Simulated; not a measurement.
# SmO, r2SCAN +U with spin-orbit coupling: a self-consistent calculation at fixed positions

Program: an electronic-structure code (development build), plane waves with its own PAW datasets. The cell is a known structure type with other elements put in, at an estimated volume. It was generated, and needn't be a real material.

## Input

Lengths are in Å, energies in eV and positions fractional. Keys for the starting density, mixing and convergence are left out.

```yaml
crystal:
  lattice:
    - [0.0, 2.58061353, 2.58061353]
    - [2.58061353, 0.0, 2.58061353]
    - [2.58061353, 2.58061353, 0.0]
  atoms:
    - { symbol: Sm, position: [0.0, 0.0, 0.0] }
    - { symbol: O, position: [0.5, 0.5, 0.5] }
kpoints:
  mp_grid: { grid: [6, 6, 6], shift: [0.0, 0.0, 0.0] }
magnetization:
  noncollinear: true
  spin_orbit: true
scf:
  occupations: { method: fermi_dirac, width: 0.0284 }
hamiltonian:
  pseudopotentials: { kind: paw_fr }
  xc: r2scan
  hubbard:
    projectors: all-electron-ortho-atomic
    sites: [{ species: Sm, l: f, u_eff: 4.3 }]
basis:
  ecutwfc: 500
```

## Result

- Free energy: -8807.1825 eV per cell, -4403.5912 eV per atom (its zero depends on the PAW datasets)
- Energy extrapolated to zero smearing: -8807.1817 eV per cell
- Valence electrons: 22
- k-points at the start of the run: 112 (the crystal's symmetry wasn't imposed)
- Spin: spinor wavefunctions, with every site's spin moment under 0.01 μB

Electrons near each atom are the smooth valence density's integral over a sphere (radii in Å: Sm 1.40, O 0.95). The spheres may overlap, only waves up to 11 Å⁻¹ are summed, and the values aren't ionic charges.

| Atom | Electrons |
|---|---|
| Sm 1 | 13.83 |
| O 2 | 5.65 |

Eigenvalues of the Hubbard occupation matrices (spin and orbital together):

- Sm 1 4f: 0.00 0.00 0.00 0.00 0.01 0.01 0.01 0.01 0.96 0.96 0.97 0.97 0.98 0.98

Long-wave Fourier components of the smooth valence density, as its integral over the cell times exp(-iG·r), in electrons:

| h k l | d, Å | Re | Im |
|---|---|---|---|
| 0 0 1 | 2.980 | 4.23 | 0.00 |
| 0 1 0 | 2.980 | 4.23 | 0.00 |
| 1 0 0 | 2.980 | 4.23 | 0.00 |
| 1 1 1 | 2.980 | 4.23 | 0.00 |
| 0 1 1 | 2.581 | 11.7 | 0.00 |
| 1 0 1 | 2.581 | 11.7 | 0.00 |
| 1 1 0 | 2.581 | 11.7 | 0.00 |
| 0 1 -1 | 1.825 | 6.97 | 0.00 |
| 1 0 -1 | 1.825 | 6.93 | 0.00 |
| 1 1 2 | 1.825 | 6.97 | 0.00 |
| 1 2 1 | 1.825 | 6.97 | 0.00 |
| 1 -1 0 | 1.825 | 6.96 | 0.00 |
| 2 1 1 | 1.825 | 6.94 | 0.00 |
| 0 1 2 | 1.556 | 1.14 | 0.00 |

A later search on this cell and these settings reached a state 2586 meV per atom lower, so the state above isn't the ground state. An open f shell has many self-consistent states, and a run often ends in a higher one.
